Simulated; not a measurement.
# Au2H8Cl4, PBEsol: a self-consistent calculation at fixed positions

Program: an electronic-structure code (development build), plane waves with its own PAW datasets. The cell is a known structure type with other elements put in, then strained and with its atoms displaced. It was generated, and needn't be a real material.

## Input

Lengths are in Å, energies in eV and positions fractional. Keys for the starting density, mixing and convergence are left out.

```yaml
crystal:
  lattice:
    - [5.277184, -0.008798, 0.002158]
    - [-0.008798, 5.261495, -0.00794]
    - [0.003147, -0.011576, 7.648797]
  atoms:
    - { symbol: Au, position: [0.996304, 0.987912, 0.011241] }
    - { symbol: Au, position: [0.527482, 0.501894, 0.492886] }
    - { symbol: H, position: [0.180886, 0.213013, 0.013398] }
    - { symbol: H, position: [0.259623, 0.686529, 0.499539] }
    - { symbol: H, position: [0.815197, 0.775493, 0.998117] }
    - { symbol: H, position: [0.722569, 0.302177, 0.51182] }
    - { symbol: H, position: [0.000916, 0.00871, 0.203376] }
    - { symbol: H, position: [0.4977, 0.503648, 0.684697] }
    - { symbol: H, position: [0.515051, 0.477356, 0.307869] }
    - { symbol: H, position: [0.994972, 0.00933, 0.793085] }
    - { symbol: Cl, position: [0.015358, 0.492521, 0.245876] }
    - { symbol: Cl, position: [0.009268, 0.495355, 0.758124] }
    - { symbol: Cl, position: [0.515751, 0.983624, 0.236992] }
    - { symbol: Cl, position: [0.511773, 0.99487, 0.751167] }
kpoints:
  mp_grid: { grid: [4, 4, 3], shift: [0.5, 0.0, 0.5] }
magnetization:
  spin_polarized: false
scf:
  occupations: { method: gaussian, width: 0.0113 }
  lower_state_search: "off"
hamiltonian:
  pseudopotentials: { kind: paw }
  xc: pbesol
basis:
  ecutwfc: 420
```

## Result

- Free energy: -30371.8674 eV per cell, -2169.4191 eV per atom (its zero depends on the PAW datasets)
- Energy extrapolated to zero smearing: -30371.8668 eV per cell
- Valence electrons: 74
- k-points at the start of the run: 24
- Spin: not polarised

Electrons near each atom are the smooth valence density's integral over a sphere (radii in Å: Au 1.40, H 0.66, Cl 1.28). The spheres may overlap, only waves up to 11 Å⁻¹ are summed, and the values aren't ionic charges.

| Atom | Electrons |
|---|---|
| Au 1 | 18.49 |
| Au 2 | 18.53 |
| H 3 | 0.66 |
| H 4 | 0.53 |
| H 5 | 0.71 |
| H 6 | 0.71 |
| H 7 | 0.72 |
| H 8 | 0.71 |
| H 9 | 0.78 |
| H 10 | 0.56 |
| Cl 11 | 5.95 |
| Cl 12 | 5.95 |
| Cl 13 | 5.96 |
| Cl 14 | 5.96 |

Long-wave Fourier components of the smooth valence density, as its integral over the cell times exp(-iG·r), in electrons:

| h k l | d, Å | Re | Im |
|---|---|---|---|
| 0 0 1 | 7.649 | 0.86 | -1.99 |
| 1 0 0 | 5.277 | 0.63 | 3.31 |
| 0 1 0 | 5.261 | -0.29 | 1.48 |
| 1 0 1 | 4.345 | 31.1 | -2.65 |
| 1 0 -1 | 4.342 | 31.1 | -1.78 |
| 0 1 -1 | 4.341 | 31.2 | 1.43 |
| 0 1 1 | 4.329 | 31.6 | 0.70 |
| 0 0 2 | 3.824 | 10.1 | -1.45 |
| 1 -1 0 | 3.732 | 12.4 | -0.65 |
| 1 1 0 | 3.720 | 12.2 | -0.57 |
| 1 -1 1 | 3.358 | 1.97 | -0.08 |
| 1 -1 -1 | 3.351 | 1.35 | 3.25 |
| 1 1 -1 | 3.347 | -2.68 | 4.76 |
| 1 1 1 | 3.343 | -2.93 | 1.89 |

This state isn't known to be the ground state.
